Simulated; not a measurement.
# Zn2Au2S4Cs2, a composed functional: a self-consistent calculation at fixed positions

Program: an electronic-structure code (development build), plane waves with its own PAW datasets. The cell is a known structure type with other elements put in, then strained and with its atoms displaced. It was generated, and needn't be a real material.

## Input

Lengths are in Å, energies in eV and positions fractional. Keys for the starting density, mixing and convergence are left out.

```yaml
crystal:
  lattice:
    - [6.401074, 0.02795, 0.034764]
    - [3.170701, -7.011854, 0.067806]
    - [-0.031878, 0.043317, -6.005457]
  atoms:
    - { symbol: Zn, position: [0.744404, 0.999087, 0.503267] }
    - { symbol: Zn, position: [0.251345, 0.988713, 0.487448] }
    - { symbol: Au, position: [0.516995, 0.993152, 0.983411] }
    - { symbol: Au, position: [0.014863, 0.000264, 0.008243] }
    - { symbol: S, position: [0.596611, 0.789702, 0.733404] }
    - { symbol: S, position: [0.880419, 0.227371, 0.721009] }
    - { symbol: S, position: [0.365685, 0.232697, 0.287169] }
    - { symbol: S, position: [0.119862, 0.794938, 0.274986] }
    - { symbol: Cs, position: [0.25736, 0.497063, 0.764214] }
    - { symbol: Cs, position: [0.742807, 0.503049, 0.210664] }
kpoints:
  mp_grid: { grid: [3, 3, 3], shift: [0.0, 0.0, 0.5] }
magnetization:
  spin_polarized: false
scf:
  occupations: { method: fermi_dirac, width: 0.0192 }
  lower_state_search: "off"
hamiltonian:
  pseudopotentials: { kind: paw }
  xc: { exchange: { rpbe: 0.89, rpw86: 0.11 }, correlation: lda }
basis:
  ecutwfc: 420
```

## Result

- Free energy: -48446.5274 eV per cell, -4844.6527 eV per atom (its zero depends on the PAW datasets)
- Energy extrapolated to zero smearing: -48446.5274 eV per cell
- Valence electrons: 104
- k-points at the start of the run: 14
- Spin: not polarised

Electrons near each atom are the smooth valence density's integral over a sphere (radii in Å: Zn 1.40, Au 1.40, S 1.32, Cs 1.40). The spheres may overlap, only waves up to 11 Å⁻¹ are summed, and the values aren't ionic charges.

| Atom | Electrons |
|---|---|
| Zn 1 | 10.93 |
| Zn 2 | 11.08 |
| Au 3 | 18.15 |
| Au 4 | 18.07 |
| S 5 | 5.73 |
| S 6 | 5.37 |
| S 7 | 5.33 |
| S 8 | 5.58 |
| Cs 9 | 6.72 |
| Cs 10 | 6.72 |

Long-wave Fourier components of the smooth valence density, as its integral over the cell times exp(-iG·r), in electrons:

| h k l | d, Å | Re | Im |
|---|---|---|---|
| 0 1 0 | 7.025 | 46.4 | 1.19 |
| 0 0 1 | 6.005 | 10.7 | 0.52 |
| 1 0 0 | 5.844 | -1.15 | -0.67 |
| 1 1 0 | 5.806 | 0.88 | -1.45 |
| 0 1 -1 | 4.598 | 8.08 | 0.51 |
| 0 1 1 | 4.532 | 8.29 | 0.68 |
| 1 1 -1 | 4.207 | 1.16 | 1.07 |
| 1 0 -1 | 4.196 | 2.70 | 4.30 |
| 1 0 1 | 4.180 | -1.88 | -1.62 |
| 1 1 1 | 4.141 | -1.43 | -3.83 |
| 1 -1 0 | 3.796 | -0.35 | 1.28 |
| 1 2 0 | 3.764 | 1.33 | -0.67 |
| 0 2 0 | 3.513 | 39.9 | 4.25 |
| 1 -1 1 | 3.216 | -16.6 | -2.81 |

This state isn't known to be the ground state.
